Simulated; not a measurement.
# NaIrO3, r2SCAN: a self-consistent calculation at fixed positions

Program: an electronic-structure code (development build), plane waves with its own PAW datasets. The cell is a known structure type with other elements put in, then strained and with its atoms displaced. It was generated, and needn't be a real material.

## Input

Lengths are in Å, energies in eV and positions fractional. Keys for the starting density, mixing and convergence are left out.

```yaml
crystal:
  lattice:
    - [3.786255, -0.025782, 0.00333]
    - [-0.025782, 3.796249, -0.046481]
    - [0.00333, -0.046481, 3.662698]
  atoms:
    - { symbol: Na, position: [0.4665, 0.503528, 0.53449] }
    - { symbol: Ir, position: [0.012515, 0.037731, 0.971919] }
    - { symbol: O, position: [0.96263, 0.491026, 0.923249] }
    - { symbol: O, position: [0.463392, 0.973558, 0.948469] }
    - { symbol: O, position: [0.043083, 0.016417, 0.481741] }
kpoints:
  mp_grid: { grid: [5, 5, 5], shift: [0.0, 0.0, 0.5] }
magnetization:
  spin_polarized: false
scf:
  occupations: { method: fermi_dirac }
  lower_state_search: "off"
hamiltonian:
  pseudopotentials: { kind: paw }
  xc: r2scan
basis:
  ecutwfc: 500
```

## Result

- Free energy: -15138.8150 eV per cell, -3027.7630 eV per atom (its zero depends on the PAW datasets)
- Energy extrapolated to zero smearing: -15138.7528 eV per cell
- Valence electrons: 44
- k-points at the start of the run: 63
- Spin: not polarised

Electrons near each atom are the smooth valence density's integral over a sphere (radii in Å: Na 1.40, Ir 1.40, O 0.95). The spheres may overlap, only waves up to 11 Å⁻¹ are summed, and the values aren't ionic charges.

| Atom | Electrons |
|---|---|
| Na 1 | 8.42 |
| Ir 2 | 17.71 |
| O 3 | 5.91 |
| O 4 | 5.93 |
| O 5 | 5.95 |

Long-wave Fourier components of the smooth valence density, as its integral over the cell times exp(-iG·r), in electrons:

| h k l | d, Å | Re | Im |
|---|---|---|---|
| 0 1 0 | 3.795 | 9.04 | -2.53 |
| 1 0 0 | 3.786 | 9.37 | -3.74 |
| 0 0 1 | 3.662 | 8.37 | 6.88 |
| 1 -1 0 | 2.699 | 10.6 | 1.16 |
| 0 1 -1 | 2.669 | 10.4 | -0.26 |
| 1 1 0 | 2.662 | 10.4 | -5.81 |
| 1 0 1 | 2.634 | 10.2 | 1.92 |
| 1 0 -1 | 2.630 | 10.0 | 1.42 |
| 0 1 1 | 2.603 | 10.4 | -2.27 |
| 1 -1 1 | 2.192 | -8.61 | -1.09 |
| 1 1 -1 | 2.170 | -9.09 | -3.41 |
| 1 -1 -1 | 2.153 | -8.17 | 0.25 |
| 1 1 1 | 2.137 | -7.31 | -4.42 |
| 0 2 0 | 1.897 | 18.0 | -1.92 |

This state isn't known to be the ground state.
